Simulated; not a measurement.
# F4Ge, a composed functional: a self-consistent calculation at fixed positions

Program: an electronic-structure code (development build), plane waves with its own PAW datasets. The cell is strained, with displaced atoms. It was generated, and needn't be a real material.

## Input

Lengths are in Å, energies in eV and positions fractional. Keys for the starting density, mixing and convergence are left out.

```yaml
crystal:
  lattice:
    - [-2.801796, 2.79803, 2.798117]
    - [2.794594, -2.796032, 2.788916]
    - [2.798717, 2.792953, -2.796118]
  atoms:
    - { symbol: F, position: [0.340354, 0.354065, 0.345689] }
    - { symbol: F, position: [0.646995, 0.985717, 0.990712] }
    - { symbol: F, position: [0.005027, 0.991908, 0.643831] }
    - { symbol: F, position: [0.004662, 0.652901, 0.001233] }
    - { symbol: Ge, position: [0.990752, 0.002231, 0.992635] }
kpoints:
  mp_grid: { grid: [3, 3, 3], shift: [0, 0, 0] }
magnetization:
  spin_polarized: false
scf:
  occupations: { method: methfessel_paxton, width: 0.2231 }
hamiltonian:
  pseudopotentials: { kind: paw }
  xc:
    exchange: hjs_pbesol
    correlation: pbesol
    exx: { coeff: 0.183, omega: 0.167 }
basis:
  ecutwfc: 420
```

## Result

The hybrid ran on the mesh above. Its free energy and density were then corrected to a 5×5×5 mesh, by adding the change that a PBEsol run showed between the two meshes.

- Free energy: -7471.6298 eV per cell, -1494.3260 eV per atom (its zero depends on the PAW datasets)
- Valence electrons: 42
- k-points at the start of the run: 14
- Spin: not polarised

Electrons near each atom are the smooth valence density's integral over a sphere (radii in Å: F 0.96, Ge 1.40). The spheres may overlap, only waves up to 11 Å⁻¹ are summed, and the values aren't ionic charges.

| Atom | Electrons |
|---|---|
| F 1 | 6.76 |
| F 2 | 6.81 |
| F 3 | 6.76 |
| F 4 | 6.74 |
| Ge 5 | 15.65 |

Long-wave Fourier components of the smooth valence density, as its integral over the cell times exp(-iG·r), in electrons:

| h k l | d, Å | Re | Im |
|---|---|---|---|
| 1 0 -1 | 3.958 | 15.5 | 0.59 |
| 1 -1 0 | 3.956 | 15.8 | 1.04 |
| 1 0 0 | 3.953 | 15.8 | -0.05 |
| 0 0 1 | 3.952 | 15.5 | 0.56 |
| 0 1 -1 | 3.951 | 15.7 | -0.76 |
| 0 1 0 | 3.948 | 15.5 | 0.88 |
| 1 -1 -1 | 2.797 | -3.36 | 0.81 |
| 1 -1 1 | 2.796 | -2.57 | 0.97 |
| 1 1 -1 | 2.793 | -3.26 | -0.02 |
| 2 -1 -1 | 2.286 | 4.71 | -9.82 |
| 2 -1 0 | 2.285 | 5.99 | -11.4 |
| 2 0 -1 | 2.284 | 5.76 | -11.3 |
| 1 0 -2 | 2.284 | 6.70 | 11.8 |
| 1 1 -2 | 2.283 | 6.28 | 11.5 |

This state isn't known to be the ground state.
